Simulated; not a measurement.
# KNdS2, PBE: a self-consistent calculation at fixed positions

Program: an electronic-structure code (development build), plane waves with its own PAW datasets. The cell is a slab in vacuum. It was generated, and needn't be a real material.

## Input

Lengths are in Å, energies in eV and positions fractional. Keys for the starting density, mixing and convergence are left out.

```yaml
crystal:
  lattice:
    - [4.2607, 0.0, 0.0]
    - [-2.101686, -7.480858, 0.0]
    - [0.0, 0.0, 16.064714]
  atoms:
    - { symbol: K, position: [0.717432, 0.046223, 0.141886] }
    - { symbol: Nd, position: [0.454947, 0.486959, 0.02763] }
    - { symbol: S, position: [0.060352, 0.742371, 0.081353] }
    - { symbol: S, position: [0.392552, 0.349772, 0.191563] }
kpoints:
  mp_grid: { grid: [5, 3, 1], shift: [0.0, 0.5, 0.0] }
magnetization:
  spin_polarized: false
scf:
  occupations: { method: fermi_dirac }
  lower_state_search: "off"
hamiltonian:
  pseudopotentials: { kind: paw }
  xc: pbe
basis:
  ecutwfc: 420
```

## Result

- Free energy: -10673.7875 eV per cell, -2668.4469 eV per atom (its zero depends on the PAW datasets)
- Energy extrapolated to zero smearing: -10673.4329 eV per cell
- Valence electrons: 35
- k-points at the start of the run: 8
- Spin: not polarised

Electrons near each atom are the smooth valence density's integral over a sphere (radii in Å: K 1.40, Nd 1.40, S 1.32). The spheres may overlap, only waves up to 11 Å⁻¹ are summed, and the values aren't ionic charges.

| Atom | Electrons |
|---|---|
| K 1 | 7.82 |
| Nd 2 | 11.45 |
| S 3 | 5.14 |
| S 4 | 5.07 |

Long-wave Fourier components of the smooth valence density, as the integral over the cell of the density times exp(-iG·r), in electrons:

| h k l | d, Å | Re | Im |
|---|---|---|---|
| 0 0 1 | 16.065 | 25.9 | -17.7 |
| 0 0 2 | 8.032 | 8.47 | -20.6 |
| 0 1 0 | 7.481 | -7.82 | -2.06 |
| 0 1 1 | 6.782 | -11.4 | 0.43 |
| 0 1 -1 | 6.782 | -4.59 | 1.45 |
| 0 1 2 | 5.474 | -10.2 | 4.39 |
| 0 1 -2 | 5.474 | -8.33 | 6.17 |
| 0 0 3 | 5.355 | -1.42 | -11.3 |
| 0 1 3 | 4.354 | -7.04 | 5.40 |
| 0 1 -3 | 4.354 | -15.8 | 3.46 |
| 1 0 0 | 4.102 | -9.08 | -0.34 |
| 1 -1 0 | 4.094 | 7.83 | 2.49 |
| 0 0 4 | 4.016 | -0.46 | -2.76 |
| 1 0 1 | 3.974 | -5.54 | 2.74 |

This state isn't known to be the ground state. Spin polarisation was switched off, and a magnetic state may lie much lower.
